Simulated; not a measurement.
# CSb3In, PBE0: a self-consistent calculation at fixed positions

Program: an electronic-structure code (development build), plane waves with its own PAW datasets. The cell is a known structure type with other elements put in, then strained and with its atoms displaced. It was generated, and needn't be a real material.

## Input

Lengths are in Å, energies in eV and positions fractional. Keys for the starting density, mixing and convergence are left out.

```yaml
crystal:
  lattice:
    - [4.962013, 0.027484, -0.023425]
    - [0.027484, 5.058257, -0.092786]
    - [-0.023425, -0.092786, 5.097072]
  atoms:
    - { symbol: C, position: [0.547607, 0.515408, 0.490298] }
    - { symbol: Sb, position: [0.542576, 0.477415, 0.004349] }
    - { symbol: Sb, position: [0.979032, 0.485063, 0.48319] }
    - { symbol: Sb, position: [0.574074, 0.045187, 0.494135] }
    - { symbol: In, position: [0.996172, 0.000348, 0.980752] }
kpoints:
  mp_grid: { grid: [2, 2, 2], shift: [0, 0, 0] }
magnetization:
  spin_polarized: false
scf:
  occupations: { method: methfessel_paxton, width: 0.0305 }
hamiltonian:
  pseudopotentials: { kind: paw }
  xc: pbe0
basis:
  ecutwfc: 420
```

## Result

The hybrid ran on the mesh above. Its free energy and density were then corrected to a 4×4×4 mesh, by adding the change that a PBE run showed between the two meshes.

- Free energy: -25310.3775 eV per cell, -5062.0755 eV per atom (its zero depends on the PAW datasets)
- Valence electrons: 62
- k-points at the start of the run: 8
- Spin: not polarised

Electrons near each atom are the smooth valence density's integral over a sphere (radii in Å: C 1.06, Sb 1.40, In 1.40). The spheres may overlap, only waves up to 11 Å⁻¹ are summed, and the values aren't ionic charges.

| Atom | Electrons |
|---|---|
| C 1 | 3.54 |
| Sb 2 | 12.87 |
| Sb 3 | 13.06 |
| Sb 4 | 12.93 |
| In 5 | 11.27 |

Long-wave Fourier components of the smooth valence density, as its integral over the cell times exp(-iG·r), in electrons:

| h k l | d, Å | Re | Im |
|---|---|---|---|
| 0 0 1 | 5.094 | -5.02 | -1.00 |
| 0 1 0 | 5.056 | -5.27 | -5.90 |
| 1 0 0 | 4.962 | -3.18 | 11.2 |
| 0 1 -1 | 3.656 | 1.98 | -0.15 |
| 1 0 -1 | 3.571 | 0.14 | -4.47 |
| 1 1 0 | 3.560 | 3.95 | 2.51 |
| 1 0 1 | 3.538 | 0.93 | -2.99 |
| 0 1 1 | 3.525 | 1.47 | 4.18 |
| 1 -1 0 | 3.522 | 0.53 | -2.75 |
| 1 1 -1 | 2.963 | 28.9 | -5.69 |
| 1 -1 1 | 2.923 | 29.9 | -2.31 |
| 1 1 1 | 2.875 | 27.9 | -2.30 |
| 1 -1 -1 | 2.872 | 29.6 | -5.73 |
| 0 0 2 | 2.547 | 30.9 | 3.53 |

This state isn't known to be the ground state.
